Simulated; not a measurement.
# OSbB, PBE: a self-consistent calculation at fixed positions

Program: an electronic-structure code (development build), plane waves with its own PAW datasets. The cell is a known structure type with other elements put in, then strained and with its atoms displaced. It was generated, and needn't be a real material.

## Input

Lengths are in Å, energies in eV and positions fractional. Keys for the starting density, mixing and convergence are left out.

```yaml
crystal:
  lattice:
    - [-3.9e-05, 2.777567, 2.780856]
    - [2.787096, -0.001875, 2.782692]
    - [2.780189, 2.772496, 0.005033]
  atoms:
    - { symbol: O, position: [0.21263, 0.257708, 0.220482] }
    - { symbol: Sb, position: [0.007848, 0.038734, 0.911191] }
    - { symbol: B, position: [0.471067, 0.491635, 0.561193] }
kpoints:
  mp_grid: { grid: [6, 6, 6], shift: [0.0, 0.0, 0.0] }
magnetization:
  spin_polarized: false
scf:
  occupations: { method: fermi_dirac }
  lower_state_search: "off"
hamiltonian:
  pseudopotentials: { kind: paw }
  xc: pbe
basis:
  ecutwfc: 420
```

## Result

- Free energy: -7202.0667 eV per cell, -2400.6889 eV per atom (its zero depends on the PAW datasets)
- Energy extrapolated to zero smearing: -7202.0460 eV per cell
- Valence electrons: 24
- k-points at the start of the run: 112
- Spin: not polarised

Electrons near each atom are the smooth valence density's integral over a sphere (radii in Å: O 0.95, Sb 1.40, B 1.15). The spheres may overlap, only waves up to 11 Å⁻¹ are summed, and the values aren't ionic charges.

| Atom | Electrons |
|---|---|
| O 1 | 5.55 |
| Sb 2 | 12.96 |
| B 3 | 2.31 |

Long-wave Fourier components of the smooth valence density, as its integral over the cell times exp(-iG·r), in electrons:

| h k l | d, Å | Re | Im |
|---|---|---|---|
| 0 1 0 | 3.214 | 7.36 | -6.91 |
| 1 0 0 | 3.211 | 8.91 | -5.20 |
| 1 1 1 | 3.211 | 5.93 | 6.93 |
| 0 0 1 | 3.203 | 7.34 | 0.95 |
| 0 1 1 | 2.784 | 4.72 | 1.61 |
| 1 1 0 | 2.779 | 4.84 | -2.89 |
| 1 0 1 | 2.776 | 4.43 | 2.07 |
| 1 2 1 | 1.969 | 8.83 | 1.06 |
| 1 -1 0 | 1.968 | 8.77 | 1.97 |
| 2 1 1 | 1.965 | 8.29 | 2.94 |
| 1 0 -1 | 1.964 | 8.05 | -2.87 |
| 1 1 2 | 1.963 | 6.72 | 5.64 |
| 0 1 -1 | 1.963 | 7.25 | -4.62 |
| 0 2 1 | 1.680 | 4.37 | 2.50 |

This state isn't known to be the ground state.
